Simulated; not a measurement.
# O2Li2Si2, a composed functional: a self-consistent calculation at fixed positions

Program: an electronic-structure code (development build), plane waves with its own PAW datasets. The cell is a known structure type with other elements put in, at an estimated volume. It was generated, and needn't be a real material.

## Input

Lengths are in Å, energies in eV and positions fractional. Keys for the starting density, mixing and convergence are left out.

```yaml
crystal:
  lattice:
    - [3.692681, 0.0, 0.0]
    - [-1.846341, 3.197956, 0.0]
    - [0.0, 0.0, 5.990607]
  atoms:
    - { symbol: O, position: [0.3333, 0.6667, 0.0] }
    - { symbol: O, position: [0.6666, 0.3333, 0.5] }
    - { symbol: Li, position: [0.0, 0.0, 0.159] }
    - { symbol: Li, position: [0.0, 0.0, 0.659] }
    - { symbol: Si, position: [0.3333, 0.6667, 0.391] }
    - { symbol: Si, position: [0.6666, 0.3333, 0.891] }
kpoints:
  mp_grid: { grid: [6, 6, 3], shift: [0.0, 0.0, 0.0] }
magnetization:
  spin_polarized: false
scf:
  occupations: { method: fermi_dirac }
  lower_state_search: "off"
hamiltonian:
  pseudopotentials: { kind: paw }
  xc: { exchange: rpbe, correlation: pbe }
basis:
  ecutwfc: 420
```

## Result

- Free energy: -2822.2670 eV per cell, -470.3778 eV per atom (its zero depends on the PAW datasets)
- Energy extrapolated to zero smearing: -2822.2176 eV per cell
- Valence electrons: 26
- k-points at the start of the run: 34
- Spin: not polarised

Electrons near each atom are the smooth valence density's integral over a sphere (radii in Å: O 0.95, Li 1.40, Si 1.40). The spheres may overlap, only waves up to 11 Å⁻¹ are summed, and the values aren't ionic charges.

| Atom | Electrons |
|---|---|
| O 1 | 5.52 |
| O 2 | 5.52 |
| Li 3 | 3.04 |
| Li 4 | 3.04 |
| Si 5 | 3.07 |
| Si 6 | 3.07 |

Long-wave Fourier components of the smooth valence density, as its integral over the cell times exp(-iG·r), in electrons:

| h k l | d, Å | Re | Im |
|---|---|---|---|
| 0 1 0 | 3.198 | -1.92 | 0.00 |
| 1 0 0 | 3.198 | -1.92 | 0.00 |
| 1 -1 0 | 3.198 | -1.92 | 0.00 |
| 0 0 2 | 2.995 | 7.62 | -1.36 |
| 0 1 1 | 2.821 | 0.90 | 6.25 |
| 0 1 -1 | 2.821 | -0.90 | 6.25 |
| 1 0 1 | 2.821 | -0.90 | -6.25 |
| 1 0 -1 | 2.821 | 0.90 | -6.25 |
| 1 -1 1 | 2.821 | 0.90 | 6.25 |
| 1 -1 -1 | 2.821 | -0.90 | 6.25 |
| 0 1 2 | 2.186 | -4.65 | -2.97 |
| 0 1 -2 | 2.186 | -4.65 | 2.97 |
| 1 0 2 | 2.186 | -4.65 | -2.98 |
| 1 0 -2 | 2.186 | -4.65 | 2.97 |

This state isn't known to be the ground state.
